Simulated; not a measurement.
# Cd3F6I5Ag5, PBE: a self-consistent calculation at fixed positions

Program: an electronic-structure code (development build), plane waves with its own PAW datasets. The cell is a stack of two films. It was generated, and needn't be a real material.

## Input

Lengths are in Å, energies in eV and positions fractional. Keys for the starting density, mixing and convergence are left out.

```yaml
crystal:
  lattice:
    - [4.033329, 0.008025, -0.007893]
    - [-2.009715, 3.430406, -0.006925]
    - [-0.055205, -0.087803, 27.903104]
  atoms:
    - { symbol: Cd, position: [0.465489, 0.478008, 0.04891] }
    - { symbol: Cd, position: [0.149507, 0.816461, 0.143086] }
    - { symbol: Cd, position: [0.798248, 0.132774, 0.244818] }
    - { symbol: F, position: [0.202408, 0.824128, 0.071469] }
    - { symbol: F, position: [0.879197, 0.16202, 0.171289] }
    - { symbol: F, position: [0.500018, 0.509972, 0.262897] }
    - { symbol: F, position: [0.784063, 0.170642, 0.025215] }
    - { symbol: F, position: [0.455708, 0.504223, 0.121898] }
    - { symbol: F, position: [0.141906, 0.846079, 0.217999] }
    - { symbol: I, position: [0.175991, 0.652169, 0.33589] }
    - { symbol: I, position: [0.853671, 0.050176, 0.470038] }
    - { symbol: I, position: [0.527863, 0.348449, 0.613665] }
    - { symbol: I, position: [0.218431, 0.718043, 0.754968] }
    - { symbol: I, position: [0.8003, 0.027969, 0.894162] }
    - { symbol: Ag, position: [0.475444, 0.272122, 0.405687] }
    - { symbol: Ag, position: [0.16651, 0.676768, 0.547249] }
    - { symbol: Ag, position: [0.837843, 0.01549, 0.684352] }
    - { symbol: Ag, position: [0.558452, 0.363412, 0.820271] }
    - { symbol: Ag, position: [0.174069, 0.688344, 0.960924] }
kpoints:
  mp_grid: { grid: [5, 5, 1], shift: [0.0, 0.0, 0.5] }
magnetization:
  spin_polarized: false
scf:
  occupations: { method: fermi_dirac }
  lower_state_search: "off"
hamiltonian:
  pseudopotentials: { kind: paw }
  xc: pbe
basis:
  ecutwfc: 420
```

## Result

- Free energy: -105131.4801 eV per cell, -5533.2358 eV per atom (its zero depends on the PAW datasets)
- Energy extrapolated to zero smearing: -105131.4266 eV per cell
- Valence electrons: 282
- k-points at the start of the run: 13
- Spin: not polarised

Electrons near each atom are the smooth valence density's integral over a sphere (radii in Å: Cd 1.40, F 0.96, I 1.40, Ag 1.40). The spheres may overlap, only waves up to 11 Å⁻¹ are summed, and the values aren't ionic charges.

| Atom | Electrons |
|---|---|
| Cd 1 | 18.69 |
| Cd 2 | 18.79 |
| Cd 3 | 18.61 |
| F 4 | 6.75 |
| F 5 | 6.74 |
| F 6 | 6.68 |
| F 7 | 6.64 |
| F 8 | 6.75 |
| F 9 | 6.72 |
| I 10 | 15.04 |
| I 11 | 15.11 |
| I 12 | 15.12 |
| I 13 | 15.13 |
| I 14 | 15.12 |
| Ag 15 | 17.96 |
| Ag 16 | 17.89 |
| Ag 17 | 17.89 |
| Ag 18 | 17.93 |
| Ag 19 | 17.86 |

Long-wave Fourier components of the smooth valence density, as its integral over the cell times exp(-iG·r), in electrons:

| h k l | d, Å | Re | Im |
|---|---|---|---|
| 0 0 1 | 27.902 | 15.2 | -15.7 |
| 0 0 2 | 13.951 | -2.10 | -15.8 |
| 0 0 3 | 9.301 | -5.23 | -5.45 |
| 0 0 4 | 6.976 | 2.04 | 0.43 |
| 0 0 5 | 5.580 | 8.02 | -9.16 |
| 0 0 6 | 4.650 | -13.1 | -4.97 |
| 0 0 7 | 3.986 | 1.56 | 12.9 |
| 0 0 8 | 3.488 | -3.40 | -13.0 |
| 1 0 0 | 3.484 | -1.41 | -12.2 |
| 1 -1 0 | 3.472 | -25.4 | 0.50 |
| 1 0 -1 | 3.460 | 11.8 | -0.07 |
| 1 0 1 | 3.454 | -15.4 | -15.4 |
| 1 -1 -1 | 3.446 | -0.71 | -4.22 |
| 1 -1 1 | 3.445 | -1.31 | 7.96 |

This state isn't known to be the ground state.
